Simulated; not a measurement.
# Pb2V2O6, r2SCAN: a self-consistent calculation at fixed positions

Program: an electronic-structure code (development build), plane waves with its own PAW datasets. The cell matches entry 4004043 of the Crystallography Open Database, at 1.008 times its volume per atom.

## Input

Lengths are in Å, energies in eV and positions fractional. Keys for the starting density, mixing and convergence are left out.

```yaml
crystal:
  lattice:
    - [3.8167411, 0.0, 0.0]
    - [0.0, 3.8167411, 0.0]
    - [0.0, 0.0, 9.41990322]
  atoms:
    - { symbol: Pb, position: [0.0, 0.0, 0.0] }
    - { symbol: Pb, position: [0.0, 0.0, 0.5] }
    - { symbol: V, position: [0.5, 0.5, 0.2837], spin: -0.09 }
    - { symbol: V, position: [0.5, 0.5, 0.7837], spin: -0.09 }
    - { symbol: O, position: [0.5, 0.5, 0.1051] }
    - { symbol: O, position: [0.5, 0.5, 0.6051] }
    - { symbol: O, position: [0.5, 0.0, 0.34575] }
    - { symbol: O, position: [0.5, 0.0, 0.84575] }
    - { symbol: O, position: [0.0, 0.5, 0.34575] }
    - { symbol: O, position: [0.0, 0.5, 0.84575] }
kpoints:
  mp_grid: { grid: [5, 5, 2], shift: [0.0, 0.0, 0.0] }
magnetization:
  spin_polarized: true
scf:
  occupations: { method: fermi_dirac }
hamiltonian:
  pseudopotentials: { kind: paw }
  xc: r2scan
basis:
  ecutwfc: 500
```

## Result

- Free energy: -33092.9169 eV per cell, -3309.2917 eV per atom (its zero depends on the PAW datasets)
- Valence electrons: 90
- Spin: collinear
- Total spin moment of the cell: about -2.0 μB

Electrons near each atom are the smooth valence density's integral over a sphere (radii in Å: Pb 1.40, V 1.40, O 0.95). The spheres may overlap, only waves up to 11 Å⁻¹ are summed, and the values aren't ionic charges. The spin moments are the program's own, from other spheres that don't overlap.

| Atom | Electrons | Spin moment, μB |
|---|---|---|
| Pb 1 | 11.90 | 0.00 |
| Pb 2 | 11.90 | 0.00 |
| V 3 | 13.26 | -0.74 |
| V 4 | 13.26 | -0.74 |
| O 5 | 5.70 | 0.09 |
| O 6 | 5.70 | 0.09 |
| O 7 | 5.73 | -0.01 |
| O 8 | 5.73 | -0.01 |
| O 9 | 5.73 | -0.01 |
| O 10 | 5.73 | -0.01 |

Long-wave Fourier components of the smooth valence density, as its integral over the cell times exp(-iG·r), in electrons:

| h k l | d, Å | Re | Im |
|---|---|---|---|
| 0 0 2 | 4.710 | -3.36 | 18.2 |
| 0 1 0 | 3.817 | -10.5 | 0.00 |
| 1 0 0 | 3.817 | -10.5 | 0.00 |
| 0 1 2 | 2.965 | 27.4 | 1.92 |
| 0 1 -2 | 2.965 | 27.4 | -1.92 |
| 1 0 2 | 2.965 | 27.4 | 1.92 |
| 1 0 -2 | 2.965 | 27.4 | -1.92 |
| 1 1 0 | 2.699 | 19.9 | 0.00 |
| 1 -1 0 | 2.699 | 19.9 | 0.00 |
| 0 0 4 | 2.355 | 2.65 | -23.9 |
| 1 1 2 | 2.342 | 5.93 | -15.6 |
| 1 1 -2 | 2.342 | 5.93 | 15.6 |
| 1 -1 2 | 2.342 | 5.93 | -15.6 |
| 1 -1 -2 | 2.342 | 5.93 | 15.6 |

This state isn't known to be the ground state.
